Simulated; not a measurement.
# NiV2Se4, PBE: a self-consistent calculation at fixed positions

Program: an electronic-structure code (development build), plane waves with its own PAW datasets. The cell is strained, with displaced atoms. It was generated, and needn't be a real material.

## Input

Lengths are in Å, energies in eV and positions fractional. Keys for the starting density, mixing and convergence are left out.

```yaml
crystal:
  lattice:
    - [-0.036106, 3.449998, 0.026988]
    - [6.396146, -1.792962, -0.123557]
    - [2.82343, -0.072139, -5.566053]
  atoms:
    - { symbol: Ni, position: [0.021035, 0.983233, 0.041497], spin: 2, spin_axis: [-0.83926, -0.33098, 0.43139] }
    - { symbol: V, position: [0.785486, 0.471529, 0.375204], spin: 2, spin_axis: [0.88334, -0.32223, 0.34041] }
    - { symbol: V, position: [0.225925, 0.571156, 0.653241], spin: 2, spin_axis: [-0.57127, -0.78738, 0.23171] }
    - { symbol: Se, position: [0.665451, 0.27169, 0.056331] }
    - { symbol: Se, position: [0.385001, 0.756902, 0.977994] }
    - { symbol: Se, position: [0.12021, 0.207783, 0.58844] }
    - { symbol: Se, position: [0.871773, 0.80141, 0.431109] }
kpoints:
  mp_grid: { grid: [6, 3, 3], shift: [0.5, 0.0, 0.5] }
magnetization:
  noncollinear: true
  spin_orbit: false
scf:
  occupations: { method: fermi_dirac }
hamiltonian:
  pseudopotentials: { kind: paw }
  xc: pbe
basis:
  ecutwfc: 420
```

## Result

- Free energy: -33543.3284 eV per cell, -4791.9041 eV per atom (its zero depends on the PAW datasets)
- Energy extrapolated to zero smearing: -33543.2434 eV per cell
- Valence electrons: 108
- k-points at the start of the run: 54
- Spin: spinor wavefunctions, with every site's spin moment under 0.01 μB

Electrons near each atom are the smooth valence density's integral over a sphere (radii in Å: Ni 1.38, V 1.40, Se 1.40). The spheres may overlap, only waves up to 11 Å⁻¹ are summed, and the values aren't ionic charges.

| Atom | Electrons |
|---|---|
| Ni 1 | 18.00 |
| V 2 | 12.53 |
| V 3 | 12.51 |
| Se 4 | 14.96 |
| Se 5 | 15.05 |
| Se 6 | 15.31 |
| Se 7 | 15.69 |

Long-wave Fourier components of the smooth valence density, as its integral over the cell times exp(-iG·r), in electrons:

| h k l | d, Å | Re | Im |
|---|---|---|---|
| 0 1 0 | 5.638 | 2.03 | 4.45 |
| 0 0 1 | 5.516 | 3.91 | -4.36 |
| 0 1 1 | 5.403 | 21.9 | -3.30 |
| 1 -1 0 | 3.309 | 8.40 | -1.95 |
| 1 0 0 | 3.288 | 19.3 | 0.74 |
| 0 1 -1 | 3.255 | 16.5 | 3.93 |
| 0 2 1 | 3.185 | 14.6 | 3.15 |
| 0 1 2 | 3.119 | -4.82 | -2.44 |
| 1 -1 -1 | 3.049 | 5.82 | 1.57 |
| 1 0 1 | 2.989 | 7.53 | -3.83 |
| 0 2 0 | 2.819 | -12.5 | 4.06 |
| 0 0 2 | 2.758 | 37.7 | -11.3 |
| 0 2 2 | 2.701 | -31.4 | 10.6 |
| 1 0 -1 | 2.684 | -36.0 | 0.08 |

This state isn't known to be the ground state.
